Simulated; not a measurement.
# Ce2, PBE with spin-orbit coupling: a self-consistent calculation at fixed positions

Program: an electronic-structure code (development build), plane waves with its own PAW datasets. The cell is strained, with displaced atoms. It was generated, and needn't be a real material.

## Input

Lengths are in Å, energies in eV and positions fractional. Keys for the starting density, mixing and convergence are left out.

```yaml
crystal:
  lattice:
    - [1.53193826, 2.88044644, -0.01288729]
    - [1.50388363, -2.86599646, 0.00419523]
    - [0.01473774, 0.01491841, -5.17678196]
  atoms:
    - { symbol: Ce, position: [0.09981891, 0.87441299, 0.76224145], spin: 1, spin_axis: [0.00285, 0.00288, -0.99999] }
    - { symbol: Ce, position: [0.88508618, 0.07508297, 0.25654497], spin: -1, spin_axis: [0.00285, 0.00288, -0.99999] }
kpoints:
  mp_grid: { grid: [7, 7, 4], shift: [0.0, 0.5, 0.0] }
magnetization:
  noncollinear: true
  spin_orbit: true
scf:
  occupations: { method: fermi_dirac, width: 0.0147 }
hamiltonian:
  pseudopotentials: { kind: paw_fr }
  xc: pbe
basis:
  ecutwfc: 420
```

## Result

- Free energy: -13162.6968 eV per cell, -6581.3484 eV per atom (its zero depends on the PAW datasets)
- Energy extrapolated to zero smearing: -13162.6948 eV per cell
- Valence electrons: 24
- k-points at the start of the run: 196
- Spin: spinor wavefunctions, with every site's spin moment under 0.01 μB

Electrons near each atom are the smooth valence density's integral over a sphere (radii in Å: Ce 1.40). The spheres may overlap, only waves up to 11 Å⁻¹ are summed, and the values aren't ionic charges.

| Atom | Electrons |
|---|---|
| Ce 1 | 9.86 |
| Ce 2 | 9.86 |

Long-wave Fourier components of the smooth valence density, as its integral over the cell times exp(-iG·r), in electrons:

| h k l | d, Å | Re | Im |
|---|---|---|---|
| 0 0 1 | 5.177 | 0.32 | -0.02 |
| 1 -1 0 | 2.873 | 2.26 | -0.25 |
| 1 0 0 | 2.695 | 5.83 | 0.28 |
| 0 1 0 | 2.674 | 5.85 | 0.94 |
| 0 0 2 | 2.588 | -6.65 | 0.79 |
| 1 -1 1 | 2.518 | 5.97 | -1.03 |
| 1 -1 -1 | 2.506 | -5.90 | 0.31 |
| 1 0 1 | 2.398 | 3.52 | -0.04 |
| 1 0 -1 | 2.383 | -3.27 | -0.35 |
| 0 1 1 | 2.378 | -3.05 | -0.30 |
| 0 1 -1 | 2.373 | 3.16 | 0.70 |
| 1 -1 2 | 1.929 | -0.50 | 0.12 |
| 1 -1 -2 | 1.917 | -0.64 | 0.00 |
| 1 0 2 | 1.874 | -1.52 | 0.11 |

This state isn't known to be the ground state. An open f shell has many self-consistent states, and a run often ends in a higher one.
